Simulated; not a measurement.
# O3YbCr, PBE0: a self-consistent calculation at fixed positions

Program: an electronic-structure code (development build), plane waves with its own PAW datasets. The cell is a known structure type with other elements put in, at an estimated volume. It was generated, and needn't be a real material.

## Input

Lengths are in Å, energies in eV and positions fractional. Keys for the starting density, mixing and convergence are left out.

```yaml
crystal:
  lattice:
    - [3.78568097, 0.0, 0.0]
    - [0.0, 3.78568097, 0.0]
    - [0.0, 0.0, 3.78568097]
  atoms:
    - { symbol: O, position: [0.5, 0.5, 0.0], spin: 0.0 }
    - { symbol: O, position: [0.0, 0.5, 0.5], spin: 0.0 }
    - { symbol: O, position: [0.5, 0.0, 0.5], spin: 0.0 }
    - { symbol: Yb, position: [0.0, 0.0, 0.0], spin: 1.0 }
    - { symbol: Cr, position: [0.5, 0.5, 0.5], spin: -3.0 }
kpoints:
  mp_grid: { grid: [5, 5, 5], shift: [0, 0, 0] }
magnetization:
  spin_polarized: true
scf:
  occupations: { method: fermi_dirac, width: 0.1068 }
hamiltonian:
  pseudopotentials: { kind: paw }
  xc: pbe0
basis:
  ecutwfc: 420
```

## Result

- Free energy: -18875.6236 eV per cell, -3775.1247 eV per atom (its zero depends on the PAW datasets)
- Energy extrapolated to zero smearing: -18875.6231 eV per cell
- Valence electrons: 56
- k-points at the start of the run: 10
- Spin: collinear
- Total spin moment of the cell: about -2.0 μB

Electrons near each atom are the smooth valence density's integral over a sphere (radii in Å: O 0.95, Yb 1.40, Cr 1.40). The spheres may overlap, only waves up to 11 Å⁻¹ are summed, and the values aren't ionic charges. The spin moments are the program's own, from other spheres that don't overlap.

| Atom | Electrons | Spin moment, μB |
|---|---|---|
| O 1 | 5.81 | -0.02 |
| O 2 | 5.82 | -0.04 |
| O 3 | 5.81 | -0.02 |
| Yb 4 | 21.54 | 0.94 |
| Cr 5 | 15.01 | -2.30 |

Long-wave Fourier components of the smooth valence density, as its integral over the cell times exp(-iG·r), in electrons:

| h k l | d, Å | Re | Im |
|---|---|---|---|
| 0 0 1 | 3.786 | 2.52 | 0.00 |
| 0 1 0 | 3.786 | 2.52 | 0.00 |
| 1 0 0 | 3.786 | 2.53 | 0.00 |
| 0 1 1 | 2.677 | 19.4 | 0.00 |
| 0 1 -1 | 2.677 | 19.4 | 0.00 |
| 1 0 1 | 2.677 | 19.4 | 0.00 |
| 1 0 -1 | 2.677 | 19.4 | 0.00 |
| 1 1 0 | 2.677 | 19.4 | 0.00 |
| 1 -1 0 | 2.677 | 19.4 | 0.00 |
| 1 1 1 | 2.186 | 15.9 | 0.00 |
| 1 1 -1 | 2.186 | 15.9 | 0.00 |
| 1 -1 1 | 2.186 | 15.9 | 0.00 |
| 1 -1 -1 | 2.186 | 15.9 | 0.00 |
| 0 0 2 | 1.893 | 25.6 | 0.00 |

This state isn't known to be the ground state. A hybrid can settle in a wrong state on a partly filled d or f shell, so these values are doubtful.
